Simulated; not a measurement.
# LuS2Cs, a composed functional: a self-consistent calculation at fixed positions

Program: an electronic-structure code (development build), plane waves with its own PAW datasets. The cell is a known structure type with other elements put in, then strained and with its atoms displaced. It was generated, and needn't be a real material.

## Input

Lengths are in Å, energies in eV and positions fractional. Keys for the starting density, mixing and convergence are left out.

```yaml
crystal:
  lattice:
    - [1.988132, 3.417466, -0.060707]
    - [-2.062016, 3.460123, 0.015563]
    - [-0.120855, -2.342246, 7.75337]
  atoms:
    - { symbol: Lu, position: [0.487842, 0.523569, 0.503552] }
    - { symbol: S, position: [0.247907, 0.234903, 0.68628] }
    - { symbol: S, position: [0.774657, 0.772116, 0.308198] }
    - { symbol: Cs, position: [0.00649, 0.015474, 0.004128] }
kpoints:
  mp_grid: { grid: [5, 5, 3], shift: [0.5, 0.0, 0.5] }
magnetization:
  spin_polarized: false
scf:
  occupations: { method: fermi_dirac }
  lower_state_search: "off"
hamiltonian:
  pseudopotentials: { kind: paw }
  xc: { exchange: rpw86, correlation: lda }
basis:
  ecutwfc: 420
```

## Result

- Free energy: -22548.1964 eV per cell, -5637.0491 eV per atom (its zero depends on the PAW datasets)
- Energy extrapolated to zero smearing: -22548.1964 eV per cell
- Valence electrons: 46
- k-points at the start of the run: 38
- Spin: not polarised

Electrons near each atom are the smooth valence density's integral over a sphere (radii in Å: Lu 1.40, S 1.32, Cs 1.40). The spheres may overlap, only waves up to 11 Å⁻¹ are summed, and the values aren't ionic charges.

| Atom | Electrons |
|---|---|
| Lu 1 | 22.80 |
| S 2 | 5.50 |
| S 3 | 5.49 |
| Cs 4 | 6.73 |

Long-wave Fourier components of the smooth valence density, as its integral over the cell times exp(-iG·r), in electrons:

| h k l | d, Å | Re | Im |
|---|---|---|---|
| 0 0 1 | 7.734 | -19.9 | 0.24 |
| 0 0 2 | 3.867 | 18.2 | -1.28 |
| 0 1 0 | 3.495 | -13.6 | 2.34 |
| 1 1 -1 | 3.408 | -13.3 | 0.34 |
| 1 0 0 | 3.398 | -13.9 | -1.59 |
| 1 0 -1 | 3.348 | 15.5 | 2.30 |
| 0 1 -1 | 3.345 | 15.4 | -2.31 |
| 1 1 0 | 3.284 | 15.3 | -1.19 |
| 0 1 1 | 3.045 | 25.2 | -3.33 |
| 1 1 -2 | 2.975 | 24.6 | -1.32 |
| 1 0 1 | 2.919 | 24.4 | 0.47 |
| 1 0 -2 | 2.825 | -10.7 | -2.33 |
| 0 1 -2 | 2.771 | -10.9 | 1.42 |
| 1 1 1 | 2.745 | -11.2 | 0.94 |

This state isn't known to be the ground state.
